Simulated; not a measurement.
# Mg2Sb2Eu, PBE +U: a self-consistent calculation at fixed positions

Program: an electronic-structure code (development build), plane waves with its own PAW datasets. The cell is strained, with displaced atoms. It was generated, and needn't be a real material.

## Input

Lengths are in Å, energies in eV and positions fractional. Keys for the starting density, mixing and convergence are left out.

```yaml
crystal:
  lattice:
    - [4.672478, -0.002778, 0.004798]
    - [-2.338645, 4.048093, -0.003937]
    - [0.007894, -0.002922, 7.697016]
  atoms:
    - { symbol: Mg, position: [0.297246, 0.639785, 0.612026] }
    - { symbol: Mg, position: [0.706391, 0.344749, 0.362999] }
    - { symbol: Sb, position: [0.659012, 0.350824, 0.786942] }
    - { symbol: Sb, position: [0.334673, 0.678308, 0.269598] }
    - { symbol: Eu, position: [0.950202, 0.981911, 0.998338] }
kpoints:
  mp_grid: { grid: [5, 5, 3], shift: [0.5, 0.5, 0.5] }
magnetization:
  spin_polarized: true
scf:
  occupations: { method: fermi_dirac, width: 0.0152 }
hamiltonian:
  pseudopotentials: { kind: paw }
  xc: pbe
  hubbard:
    projectors: all-electron-ortho-atomic
    sites: [{ species: Eu, l: f, u_eff: 3.79 }]
basis:
  ecutwfc: 420
```

## Result

- Free energy: -25586.0606 eV per cell, -5117.2121 eV per atom (its zero depends on the PAW datasets)
- Energy extrapolated to zero smearing: -25586.0606 eV per cell
- Valence electrons: 67
- k-points at the start of the run: 38
- Spin: collinear
- Total spin moment of the cell: about 7.0 μB

Electrons near each atom are the smooth valence density's integral over a sphere (radii in Å: Mg 1.40, Sb 1.40, Eu 1.40). The spheres may overlap, only waves up to 11 Å⁻¹ are summed, and the values aren't ionic charges. The spin moments are the program's own, from other spheres that don't overlap.

| Atom | Electrons | Spin moment, μB |
|---|---|---|
| Mg 1 | 8.91 | -0.01 |
| Mg 2 | 8.93 | 0.00 |
| Sb 3 | 13.25 | -0.03 |
| Sb 4 | 13.34 | -0.02 |
| Eu 5 | 14.87 | 6.88 |

Eigenvalues of the Hubbard occupation matrices (spin up; spin down):

- Eu 5 4f: 0.99 0.99 0.99 0.99 0.99 0.99 0.99; 0.00 0.00 0.00 0.00 0.00 0.00 0.00

Long-wave Fourier components of the smooth valence density, as its integral over the cell times exp(-iG·r), in electrons:

| h k l | d, Å | Re | Im |
|---|---|---|---|
| 0 0 1 | 7.697 | 3.65 | -1.08 |
| 1 -1 0 | 4.049 | -7.74 | 1.84 |
| 0 1 0 | 4.047 | -8.88 | 1.98 |
| 1 0 0 | 4.045 | -4.55 | 3.53 |
| 0 0 2 | 3.849 | -8.17 | 7.71 |
| 1 -1 1 | 3.586 | 26.4 | 1.13 |
| 0 1 -1 | 3.583 | 8.16 | -0.87 |
| 1 0 1 | 3.582 | 6.12 | 7.31 |
| 0 1 1 | 3.581 | 25.3 | -3.39 |
| 1 -1 -1 | 3.580 | 7.99 | -5.31 |
| 1 0 -1 | 3.578 | 20.0 | 7.30 |
| 1 -1 2 | 2.792 | 28.7 | 0.77 |
| 1 0 2 | 2.790 | 2.45 | -1.27 |
| 0 1 -2 | 2.790 | 5.00 | 3.90 |

This state isn't known to be the ground state.
